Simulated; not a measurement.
# I6Cs2Te, r2SCAN: a self-consistent calculation at fixed positions

Program: an electronic-structure code (development build), plane waves with its own PAW datasets. The cell matches entry 1534979 of the Crystallography Open Database, at 1.045 times its volume per atom.

## Input

Lengths are in Å, energies in eV and positions fractional. Keys for the starting density, mixing and convergence are left out.

```yaml
crystal:
  lattice:
    - [0.0, 5.937263, 5.937263]
    - [5.937263, 0.0, 5.937263]
    - [5.937263, 5.937263, 0.0]
  atoms:
    - { symbol: I, position: [0.75, 0.25, 0.25] }
    - { symbol: I, position: [0.25, 0.75, 0.25] }
    - { symbol: I, position: [0.25, 0.75, 0.75] }
    - { symbol: I, position: [0.75, 0.25, 0.75] }
    - { symbol: I, position: [0.25, 0.25, 0.75] }
    - { symbol: I, position: [0.75, 0.75, 0.25] }
    - { symbol: Cs, position: [0.25, 0.25, 0.25] }
    - { symbol: Cs, position: [0.75, 0.75, 0.75] }
    - { symbol: Te, position: [0.0, 0.0, 0.0] }
kpoints:
  mp_grid: { grid: [3, 3, 3], shift: [0.0, 0.0, 0.0] }
magnetization:
  spin_polarized: false
scf:
  occupations: { method: gaussian, width: 0.0304 }
  lower_state_search: "off"
hamiltonian:
  pseudopotentials: { kind: paw }
  xc: r2scan
basis:
  ecutwfc: 500
```

## Result

- Free energy: -63543.3686 eV per cell, -7060.3743 eV per atom (its zero depends on the PAW datasets)
- Energy extrapolated to zero smearing: -63543.3686 eV per cell
- Valence electrons: 136
- k-points at the start of the run: 4
- Spin: not polarised

Electrons near each atom are the smooth valence density's integral over a sphere (radii in Å: I 1.40, Cs 1.40, Te 1.40). The spheres may overlap, only waves up to 11 Å⁻¹ are summed, and the values aren't ionic charges.

| Atom | Electrons |
|---|---|
| I 1 | 15.05 |
| I 2 | 15.05 |
| I 3 | 15.05 |
| I 4 | 15.05 |
| I 5 | 15.05 |
| I 6 | 15.05 |
| Cs 7 | 6.65 |
| Cs 8 | 6.65 |
| Te 9 | 13.78 |

Long-wave Fourier components of the smooth valence density, as its integral over the cell times exp(-iG·r), in electrons:

| h k l | d, Å | Re | Im |
|---|---|---|---|
| 0 1 0 | 6.856 | 14.0 | 0.00 |
| 1 0 0 | 6.856 | 14.0 | 0.00 |
| 1 1 1 | 6.856 | 14.0 | 0.00 |
| 0 0 1 | 6.856 | 14.0 | 0.00 |
| 0 1 1 | 5.937 | 29.7 | 0.00 |
| 1 0 1 | 5.937 | 29.7 | 0.00 |
| 1 1 0 | 5.937 | 29.7 | 0.00 |
| 1 1 2 | 4.198 | -4.33 | 0.00 |
| 1 -1 0 | 4.198 | -4.33 | 0.00 |
| 0 1 -1 | 4.198 | -4.33 | 0.00 |
| 1 0 -1 | 4.198 | -4.33 | 0.00 |
| 1 2 1 | 4.198 | -4.33 | 0.00 |
| 2 1 1 | 4.198 | -4.33 | 0.00 |
| 0 2 1 | 3.580 | 10.6 | 0.00 |

This state isn't known to be the ground state.
